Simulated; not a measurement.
# Cu2FeSnS4, r2SCAN +U: a self-consistent calculation at fixed positions

Program: an electronic-structure code (development build), plane waves with its own PAW datasets. The cell is strained, with displaced atoms. It was generated, and needn't be a real material.

## Input

Lengths are in Å, energies in eV and positions fractional. Keys for the starting density, mixing and convergence are left out.

```yaml
crystal:
  lattice:
    - [-0.007192, 5.51442, -0.162927]
    - [5.194786, -0.007192, 0.076806]
    - [2.51821, 2.913955, -5.141756]
  atoms:
    - { symbol: Cu, position: [0.747924, 0.244406, 0.496971] }
    - { symbol: Cu, position: [0.249103, 0.756963, 0.500218] }
    - { symbol: Fe, position: [0.003864, 0.003394, 0.003] }
    - { symbol: Sn, position: [0.494688, 0.498082, 0.008288] }
    - { symbol: S, position: [0.626524, 0.623271, 0.261179] }
    - { symbol: S, position: [0.377172, 0.885463, 0.742978] }
    - { symbol: S, position: [0.115672, 0.113572, 0.258088] }
    - { symbol: S, position: [0.878871, 0.367036, 0.740155] }
kpoints:
  mp_grid: { grid: [4, 4, 4], shift: [0.5, 0.0, 0.5] }
magnetization:
  spin_polarized: true
scf:
  occupations: { method: cold, width: 0.0449 }
hamiltonian:
  pseudopotentials: { kind: paw }
  xc: r2scan
  hubbard:
    projectors: all-electron-ortho-atomic
    sites: [{ species: Cu, l: d, u_eff: 5.22 }]
basis:
  ecutwfc: 500
```

## Result

- Free energy: -27412.5668 eV per cell, -3426.5708 eV per atom (its zero depends on the PAW datasets)
- Energy extrapolated to zero smearing: -27412.5668 eV per cell
- Valence electrons: 92
- k-points at the start of the run: 32
- Spin: collinear
- Total spin moment of the cell: about 4.0 μB

Electrons near each atom are the smooth valence density's integral over a sphere (radii in Å: Cu 1.40, Fe 1.40, Sn 1.40, S 1.32). The spheres may overlap, only waves up to 11 Å⁻¹ are summed, and the values aren't ionic charges. The spin moments are the program's own, from other spheres that don't overlap.

| Atom | Electrons | Spin moment, μB |
|---|---|---|
| Cu 1 | 19.04 | 0.05 |
| Cu 2 | 18.91 | 0.05 |
| Fe 3 | 15.66 | 3.16 |
| Sn 4 | 12.58 | 0.00 |
| S 5 | 5.61 | 0.06 |
| S 6 | 5.63 | 0.07 |
| S 7 | 5.68 | 0.06 |
| S 8 | 5.58 | 0.06 |

Long-wave Fourier components of the smooth valence density, as the integral over the cell of the density times exp(-iG·r), in electrons:

| h k l | d, Å | Re | Im |
|---|---|---|---|
| 0 0 1 | 5.090 | -10.3 | -1.12 |
| 1 0 1 | 4.972 | 3.56 | -0.69 |
| 1 0 0 | 4.724 | 3.02 | -0.51 |
| 0 1 0 | 4.682 | 4.76 | -0.58 |
| 0 1 1 | 4.572 | 1.89 | 0.04 |
| 1 -1 0 | 3.780 | -9.73 | -0.33 |
| 1 1 1 | 3.776 | -9.75 | -1.17 |
| 1 -1 1 | 3.131 | 49.6 | -11.2 |
| 1 1 2 | 3.062 | 49.0 | 10.2 |
| 1 1 0 | 3.003 | 48.9 | -10.6 |
| 1 0 2 | 2.971 | 2.40 | -0.38 |
| 1 -1 -1 | 2.947 | 48.3 | 11.1 |
| 0 1 -1 | 2.880 | 2.19 | -0.60 |
| 1 0 -1 | 2.813 | 3.00 | -0.69 |

This state isn't known to be the ground state.
